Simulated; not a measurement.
# K4Mg4Cs2, r2SCAN: a self-consistent calculation at fixed positions

Program: an electronic-structure code (development build), plane waves with its own PAW datasets. The cell is a known structure type with other elements put in, then strained and with its atoms displaced. It was generated, and needn't be a real material.

## Input

Lengths are in Å, energies in eV and positions fractional. Keys for the starting density, mixing and convergence are left out.

```yaml
crystal:
  lattice:
    - [5.154901, -0.024853, -0.055808]
    - [-0.024853, 5.308184, -0.072982]
    - [-0.135168, -0.176763, 12.367589]
  atoms:
    - { symbol: K, position: [0.95386, 0.45268, 0.867708] }
    - { symbol: K, position: [0.41609, 0.019104, 0.159664] }
    - { symbol: Mg, position: [0.986209, 0.042459, 0.996375] }
    - { symbol: Mg, position: [0.470084, 0.534192, 0.985794] }
    - { symbol: Mg, position: [0.885474, 0.474776, 0.641016] }
    - { symbol: Mg, position: [0.52082, 0.974709, 0.370409] }
    - { symbol: Cs, position: [0.979701, 0.512823, 0.271152] }
    - { symbol: Cs, position: [0.470428, 0.004826, 0.724778] }
    - { symbol: K, position: [0.990155, 0.001546, 0.523848] }
    - { symbol: K, position: [0.491735, 0.410353, 0.493495] }
kpoints:
  mp_grid: { grid: [4, 4, 2], shift: [0.5, 0.5, 0.0] }
magnetization:
  spin_polarized: false
scf:
  occupations: { method: fermi_dirac }
  lower_state_search: "off"
hamiltonian:
  pseudopotentials: { kind: paw }
  xc: r2scan
basis:
  ecutwfc: 500
```

## Result

- Free energy: -25238.1357 eV per cell, -2523.8136 eV per atom (its zero depends on the PAW datasets)
- Energy extrapolated to zero smearing: -25238.0098 eV per cell
- Valence electrons: 94
- k-points at the start of the run: 16
- Spin: not polarised

Electrons near each atom are the smooth valence density's integral over a sphere (radii in Å: K 1.40, Mg 1.40, Cs 1.40). The spheres may overlap, only waves up to 11 Å⁻¹ are summed, and the values aren't ionic charges.

| Atom | Electrons |
|---|---|
| K 1 | 7.97 |
| K 2 | 7.93 |
| Mg 3 | 8.84 |
| Mg 4 | 8.82 |
| Mg 5 | 9.00 |
| Mg 6 | 9.00 |
| Cs 7 | 6.70 |
| Cs 8 | 6.71 |
| K 9 | 7.97 |
| K 10 | 7.99 |

Long-wave Fourier components of the smooth valence density, as its integral over the cell times exp(-iG·r), in electrons:

| h k l | d, Å | Re | Im |
|---|---|---|---|
| 0 0 1 | 12.362 | -2.48 | 1.55 |
| 0 0 2 | 6.181 | 13.6 | 0.94 |
| 0 1 0 | 5.306 | 1.28 | -6.88 |
| 1 0 0 | 5.154 | -1.24 | 4.15 |
| 0 1 -1 | 4.927 | -5.55 | 12.7 |
| 0 1 1 | 4.827 | 0.69 | -10.1 |
| 1 0 -1 | 4.795 | 9.30 | -16.2 |
| 1 0 1 | 4.720 | -2.73 | 5.00 |
| 0 0 3 | 4.121 | 10.2 | 6.22 |
| 0 1 -2 | 4.083 | 1.38 | -1.57 |
| 1 0 -2 | 4.002 | 1.27 | 3.38 |
| 0 1 2 | 3.971 | -1.63 | -4.76 |
| 1 0 2 | 3.916 | 0.41 | -4.43 |
| 1 -1 0 | 3.716 | -7.47 | -3.91 |

This state isn't known to be the ground state.
